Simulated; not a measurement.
# CoO3Ca2, r2SCAN with spin-orbit coupling: a self-consistent calculation at fixed positions

Program: an electronic-structure code (development build), plane waves with its own PAW datasets. The cell is strained, with displaced atoms. It was generated, and needn't be a real material.

## Input

Lengths are in Å, energies in eV and positions fractional. Keys for the starting density, mixing and convergence are left out.

```yaml
crystal:
  lattice:
    - [2.40375, 2.301433, -0.064716]
    - [2.339013, -2.232781, -0.023097]
    - [1.701424, 0.119818, -10.761287]
  atoms:
    - { symbol: Co, position: [0.650111, 0.71779, 0.491257], spin: 3, spin_axis: [0.15616, 0.011, -0.98767] }
    - { symbol: O, position: [0.182652, 0.16856, 0.499495] }
    - { symbol: O, position: [0.829305, 0.803034, 0.32363] }
    - { symbol: Ca, position: [0.279314, 0.356454, 0.288856] }
    - { symbol: Ca, position: [0.182605, 0.214298, 0.733941] }
    - { symbol: O, position: [0.738517, 0.69504, 0.665822] }
kpoints:
  mp_grid: { grid: [6, 6, 2], shift: [0.0, 0.0, 0.5] }
magnetization:
  noncollinear: true
  spin_orbit: true
scf:
  occupations: { method: cold, width: 0.1686 }
hamiltonian:
  pseudopotentials: { kind: paw_fr }
  xc: r2scan
basis:
  ecutwfc: 500
```

## Result

- Free energy: -10481.8510 eV per cell, -1746.9752 eV per atom (its zero depends on the PAW datasets)
- Energy extrapolated to zero smearing: -10481.8467 eV per cell
- Valence electrons: 55
- k-points at the start of the run: 72
- Spin: spinor wavefunctions
- Total spin moment of the cell: about (0.5, 0.0, -3.4) μB

Electrons near each atom are the smooth valence density's integral over a sphere (radii in Å: Co 1.39, O 0.95, Ca 1.40). The spheres may overlap, only waves up to 11 Å⁻¹ are summed, and the values aren't ionic charges. The spin moments are the program's own, under a smooth weight round each atom that overlaps its neighbours', so an atom can show some of a neighbour's spin and they needn't add up to the total.

| Atom | Electrons | Spin moment (x, y, z), μB |
|---|---|---|
| Co 1 | 16.61 | 0.42, 0.03, -2.69 |
| O 2 | 5.62 | 0.06, 0.00, -0.39 |
| O 3 | 5.78 | 0.05, 0.00, -0.31 |
| Ca 4 | 8.77 | 0.00, 0.00, -0.01 |
| Ca 5 | 8.52 | 0.00, 0.00, -0.01 |
| O 6 | 5.68 | 0.04, 0.00, -0.22 |

Long-wave Fourier components of the smooth valence density, as its integral over the cell times exp(-iG·r), in electrons:

| h k l | d, Å | Re | Im |
|---|---|---|---|
| 0 0 1 | 10.727 | -31.3 | -0.88 |
| 0 0 2 | 5.363 | -0.25 | 3.40 |
| 0 0 3 | 3.576 | -1.69 | -2.62 |
| 1 0 0 | 3.294 | -2.29 | 3.71 |
| 1 0 1 | 3.276 | 4.64 | -6.77 |
| 0 1 0 | 3.212 | -2.69 | 6.94 |
| 0 1 1 | 3.172 | 3.16 | -8.62 |
| 1 0 -1 | 3.036 | 4.74 | -9.46 |
| 1 0 2 | 2.994 | -6.59 | 11.2 |
| 0 1 -1 | 2.990 | -0.88 | -12.6 |
| 0 1 2 | 2.896 | 1.39 | 12.7 |
| 0 0 4 | 2.682 | 20.1 | -0.06 |
| 1 0 -2 | 2.651 | -8.47 | 9.95 |
| 0 1 -2 | 2.634 | 1.34 | 11.3 |

This state isn't known to be the ground state.
